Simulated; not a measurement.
# GeZr, a composed functional: a self-consistent calculation at fixed positions

Program: an electronic-structure code (development build), plane waves with its own PAW datasets. The cell is a known structure type with other elements put in, then strained and with its atoms displaced. It was generated, and needn't be a real material.

## Input

Lengths are in Å, energies in eV and positions fractional. Keys for the starting density, mixing and convergence are left out.

```yaml
crystal:
  lattice:
    - [0.015424, 2.719229, 2.720125]
    - [2.701173, -0.001203, 2.736753]
    - [2.680158, 2.714842, 0.019811]
  atoms:
    - { symbol: Ge, position: [0.01961, 0.988097, 0.005574] }
    - { symbol: Zr, position: [0.531374, 0.493185, 0.543518] }
kpoints:
  mp_grid: { grid: [4, 4, 4], shift: [0, 0, 0] }
magnetization:
  spin_polarized: false
scf:
  occupations: { method: fermi_dirac }
hamiltonian:
  pseudopotentials: { kind: paw }
  xc:
    exchange: pbe
    correlation: pbe
    exx: { coeff: 0.13, omega: 0.337 }
basis:
  ecutwfc: 420
```

## Result

The hybrid ran on the mesh above. Its free energy and density were then corrected to a 6×6×6 mesh, by adding the change that a PBE run showed between the two meshes.

- Free energy: -8481.8127 eV per cell, -4240.9064 eV per atom (its zero depends on the PAW datasets)
- Valence electrons: 26
- k-points at the start of the run: 36
- Spin: not polarised

Electrons near each atom are the smooth valence density's integral over a sphere (radii in Å: Ge 1.40, Zr 1.40). The spheres may overlap, only waves up to 11 Å⁻¹ are summed, and the values aren't ionic charges.

| Atom | Electrons |
|---|---|
| Ge 1 | 13.36 |
| Zr 2 | 10.11 |

Long-wave Fourier components of the smooth valence density, as its integral over the cell times exp(-iG·r), in electrons:

| h k l | d, Å | Re | Im |
|---|---|---|---|
| 0 1 0 | 3.140 | 3.77 | 0.48 |
| 1 1 1 | 3.138 | 4.33 | 1.76 |
| 1 0 0 | 3.114 | 3.85 | -0.02 |
| 0 0 1 | 3.107 | 4.03 | 1.32 |
| 1 1 0 | 2.718 | 14.2 | -1.24 |
| 1 0 1 | 2.718 | 13.6 | -3.77 |
| 0 1 1 | 2.683 | 14.0 | -0.79 |
| 2 1 1 | 1.923 | 9.26 | -3.14 |
| 1 2 1 | 1.923 | 9.72 | -1.14 |
| 0 1 -1 | 1.921 | 9.74 | 1.67 |
| 1 -1 0 | 1.911 | 9.64 | -2.06 |
| 1 1 2 | 1.907 | 9.13 | -2.66 |
| 1 0 -1 | 1.897 | 9.75 | -0.40 |
| 2 2 1 | 1.643 | 4.39 | 0.31 |

This state isn't known to be the ground state.
